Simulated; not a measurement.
# Br8Be4, RPBE: a self-consistent calculation at fixed positions

Program: an electronic-structure code (development build), plane waves with its own PAW datasets. The cell is a crystal's, with a point defect. It was generated, and needn't be a real material.

## Input

Lengths are in Å, energies in eV and positions fractional. Keys for the starting density, mixing and convergence are left out.

```yaml
crystal:
  lattice:
    - [5.425695, 0.005941, 5.549646]
    - [2.579413, -5.179218, -2.647179]
    - [2.756899, 5.362275, -2.813231]
  atoms:
    - { symbol: Br, position: [0.621098, 0.49467, 0.713053] }
    - { symbol: Br, position: [0.10823, 0.007838, 0.228902] }
    - { symbol: Br, position: [0.911609, 0.972903, 0.741633] }
    - { symbol: Br, position: [0.391701, 0.49461, 0.259927] }
    - { symbol: Be, position: [0.874063, 0.486717, 0.237464] }
    - { symbol: Br, position: [0.334229, 0.97829, 0.740419] }
    - { symbol: Br, position: [0.618763, 0.035962, 0.277625] }
    - { symbol: Br, position: [0.126368, 0.557067, 0.779546] }
    - { symbol: Be, position: [0.596286, 0.408104, 0.371451] }
    - { symbol: Be, position: [0.120493, 0.900496, 0.879064] }
    - { symbol: Be, position: [0.845156, 0.157043, 0.129086] }
    - { symbol: Br, position: [0.388104, 0.65648, 0.640627] }
kpoints:
  mp_grid: { grid: [3, 3, 3], shift: [0.0, 0.5, 0.5] }
magnetization:
  spin_polarized: false
scf:
  occupations: { method: fermi_dirac }
  lower_state_search: "off"
hamiltonian:
  pseudopotentials: { kind: paw }
  xc: rpbe
total_charge: -2
basis:
  ecutwfc: 420
```

## Result

- Free energy: -22673.8710 eV per cell, -1889.4892 eV per atom (its zero depends on the PAW datasets)
- Energy extrapolated to zero smearing: -22673.7883 eV per cell
- Valence electrons: 66
- k-points at the start of the run: 14
- Spin: not polarised

Electrons near each atom are the smooth valence density's integral over a sphere (radii in Å: Br 1.40, Be 1.31). The spheres may overlap, only waves up to 11 Å⁻¹ are summed, and the values aren't ionic charges.

| Atom | Electrons |
|---|---|
| Br 1 | 6.44 |
| Br 2 | 6.19 |
| Br 3 | 6.27 |
| Br 4 | 6.45 |
| Be 5 | 1.51 |
| Br 6 | 6.73 |
| Br 7 | 6.21 |
| Br 8 | 6.40 |
| Be 9 | 2.54 |
| Be 10 | 2.90 |
| Be 11 | 1.81 |
| Br 12 | 7.23 |

Long-wave Fourier components of the smooth valence density, as its integral over the cell times exp(-iG·r), in electrons:

| h k l | d, Å | Re | Im |
|---|---|---|---|
| 1 0 0 | 7.759 | -5.13 | -7.24 |
| 0 0 1 | 6.320 | -3.86 | 7.26 |
| 0 1 0 | 6.044 | 1.55 | 5.09 |
| 0 1 -1 | 5.266 | 13.7 | 2.39 |
| 1 0 -1 | 4.943 | 3.08 | -3.15 |
| 1 0 1 | 4.859 | 11.0 | 1.88 |
| 1 -1 0 | 4.814 | 2.93 | 1.96 |
| 1 1 0 | 4.724 | 15.5 | 1.39 |
| 1 -1 1 | 4.362 | 1.09 | -4.42 |
| 1 1 -1 | 4.353 | -6.31 | -1.09 |
| 2 0 0 | 3.880 | 2.76 | -1.17 |
| 0 1 1 | 3.813 | -5.24 | -5.40 |
| 1 -1 -1 | 3.454 | -2.26 | 0.53 |
| 1 1 1 | 3.392 | 0.95 | 2.34 |

This state isn't known to be the ground state.
